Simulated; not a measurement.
# Na2V2F4O4, r2SCAN: a self-consistent calculation at fixed positions

Program: an electronic-structure code (development build), plane waves with its own PAW datasets. The cell is strained, with displaced atoms. It was generated, and needn't be a real material.

## Input

Lengths are in Å, energies in eV and positions fractional. Keys for the starting density, mixing and convergence are left out.

```yaml
crystal:
  lattice:
    - [6.58316629, 0.01978604, -0.00106053]
    - [0.01110047, 3.69015715, 0.00104737]
    - [-2.57686974, -0.00576583, 6.98807295]
  atoms:
    - { symbol: Na, position: [0.6397665, 0.74428177, 0.20757035] }
    - { symbol: Na, position: [0.36750051, 0.23650134, 0.79281812] }
    - { symbol: V, position: [0.13715662, 0.24554833, 0.21690138] }
    - { symbol: V, position: [0.86336292, 0.74789651, 0.78517448] }
    - { symbol: F, position: [0.62383841, 0.73437083, 0.88468671] }
    - { symbol: F, position: [0.37683492, 0.2341984, 0.1203276] }
    - { symbol: F, position: [0.13756441, 0.73263741, 0.75963876] }
    - { symbol: F, position: [0.86188196, 0.22221426, 0.24457044] }
    - { symbol: O, position: [0.90275878, 0.22953464, 0.86115489] }
    - { symbol: O, position: [0.09769823, 0.73559988, 0.14212764] }
    - { symbol: O, position: [0.71314709, 0.74691466, 0.55587326] }
    - { symbol: O, position: [0.29100428, 0.24813678, 0.44285926] }
kpoints:
  mp_grid: { grid: [3, 5, 3], shift: [0.5, 0.0, 0.5] }
magnetization:
  spin_polarized: false
scf:
  occupations: { method: fermi_dirac }
  lower_state_search: "off"
hamiltonian:
  pseudopotentials: { kind: paw }
  xc: r2scan
basis:
  ecutwfc: 500
```

## Result

- Free energy: -14335.7356 eV per cell, -1194.6446 eV per atom (its zero depends on the PAW datasets)
- Energy extrapolated to zero smearing: -14335.7356 eV per cell
- Valence electrons: 96
- k-points at the start of the run: 23
- Spin: not polarised

Electrons near each atom are the smooth valence density's integral over a sphere (radii in Å: Na 1.40, V 1.40, F 0.96, O 0.95). The spheres may overlap, only waves up to 11 Å⁻¹ are summed, and the values aren't ionic charges.

| Atom | Electrons |
|---|---|
| Na 1 | 8.28 |
| Na 2 | 8.25 |
| V 3 | 13.63 |
| V 4 | 13.60 |
| F 5 | 6.73 |
| F 6 | 6.73 |
| F 7 | 6.73 |
| F 8 | 6.73 |
| O 9 | 5.67 |
| O 10 | 5.67 |
| O 11 | 5.63 |
| O 12 | 5.64 |

Long-wave Fourier components of the smooth valence density, as its integral over the cell times exp(-iG·r), in electrons:

| h k l | d, Å | Re | Im |
|---|---|---|---|
| 0 0 1 | 6.988 | 16.4 | -0.33 |
| 1 0 0 | 6.176 | 9.62 | 0.28 |
| 1 0 -1 | 5.711 | 11.6 | 0.23 |
| 1 0 1 | 3.993 | -6.32 | 0.00 |
| 0 1 0 | 3.690 | 1.05 | 0.11 |
| 1 0 -2 | 3.626 | -7.59 | 0.12 |
| 0 0 2 | 3.494 | -33.4 | 0.61 |
| 2 0 -1 | 3.275 | 24.7 | -0.92 |
| 0 1 1 | 3.264 | -18.2 | -0.85 |
| 0 1 -1 | 3.262 | 18.7 | 1.45 |
| 1 1 0 | 3.176 | -25.6 | 0.47 |
| 1 -1 0 | 3.160 | 26.0 | -0.39 |
| 1 1 -1 | 3.107 | 14.8 | 0.02 |
| 1 -1 -1 | 3.092 | -15.4 | 0.63 |

This state isn't known to be the ground state.
